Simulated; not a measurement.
# O6Sc2Pt2, r2SCAN: a self-consistent calculation at fixed positions

Program: an electronic-structure code (development build), plane waves with its own PAW datasets. The cell is a known structure type with other elements put in, at an estimated volume, with no exact symmetry. It was generated, and needn't be a real material.

## Input

Lengths are in Å, energies in eV and positions fractional. Keys for the starting density, mixing and convergence are left out.

```yaml
crystal:
  lattice:
    - [3.1272537, -0.03232835, -0.02416818]
    - [1.61492713, -4.92312337, -0.00245528]
    - [0.05684499, 0.01427275, -7.2683962]
  atoms:
    - { symbol: O, position: [0.930927, 0.196751, 0.729303] }
    - { symbol: O, position: [0.08973, 0.866311, 0.23682] }
    - { symbol: Sc, position: [0.216131, 0.489956, 0.7471] }
    - { symbol: Sc, position: [0.741948, 0.491251, 0.254952] }
    - { symbol: O, position: [0.634603, 0.741876, 0.951854] }
    - { symbol: O, position: [0.336349, 0.251519, 0.458482] }
    - { symbol: O, position: [0.350374, 0.244076, 0.05414] }
    - { symbol: O, position: [0.679863, 0.753047, 0.54209] }
    - { symbol: Pt, position: [0.974253, 0.984018, 0.00016] }
    - { symbol: Pt, position: [0.971645, 0.011229, 0.503535] }
kpoints:
  mp_grid: { grid: [6, 4, 3], shift: [0.0, 0.5, 0.5] }
magnetization:
  spin_polarized: false
scf:
  occupations: { method: fermi_dirac }
  lower_state_search: "off"
hamiltonian:
  pseudopotentials: { kind: paw }
  xc: r2scan
basis:
  ecutwfc: 500
```

## Result

- Free energy: -32765.7964 eV per cell, -3276.5796 eV per atom (its zero depends on the PAW datasets)
- Energy extrapolated to zero smearing: -32765.6959 eV per cell
- Valence electrons: 94
- k-points at the start of the run: 36
- Spin: not polarised

Electrons near each atom are the smooth valence density's integral over a sphere (radii in Å: O 0.95, Sc 1.40, Pt 1.40). The spheres may overlap, only waves up to 11 Å⁻¹ are summed, and the values aren't ionic charges.

| Atom | Electrons |
|---|---|
| O 1 | 5.83 |
| O 2 | 5.83 |
| Sc 3 | 9.61 |
| Sc 4 | 9.34 |
| O 5 | 5.76 |
| O 6 | 5.78 |
| O 7 | 5.71 |
| O 8 | 5.78 |
| Pt 9 | 17.75 |
| Pt 10 | 17.91 |

Long-wave Fourier components of the smooth valence density, as its integral over the cell times exp(-iG·r), in electrons:

| h k l | d, Å | Re | Im |
|---|---|---|---|
| 0 0 1 | 7.268 | -0.95 | 0.14 |
| 0 1 0 | 4.906 | 17.4 | -1.66 |
| 0 1 -1 | 4.074 | -2.56 | 4.88 |
| 0 1 1 | 4.059 | 3.13 | 1.69 |
| 0 0 2 | 3.634 | 17.2 | -2.78 |
| 1 1 0 | 2.997 | 12.5 | 1.60 |
| 1 0 0 | 2.961 | 20.0 | 3.12 |
| 0 1 -2 | 2.926 | 30.1 | 3.75 |
| 0 1 2 | 2.914 | 27.2 | 0.25 |
| 1 1 1 | 2.784 | -3.79 | -1.94 |
| 1 0 1 | 2.758 | 1.98 | 1.06 |
| 1 1 -1 | 2.757 | 5.19 | 3.92 |
| 1 0 -1 | 2.727 | -4.65 | -3.13 |
| 0 2 0 | 2.453 | 8.63 | 2.76 |

This state isn't known to be the ground state.
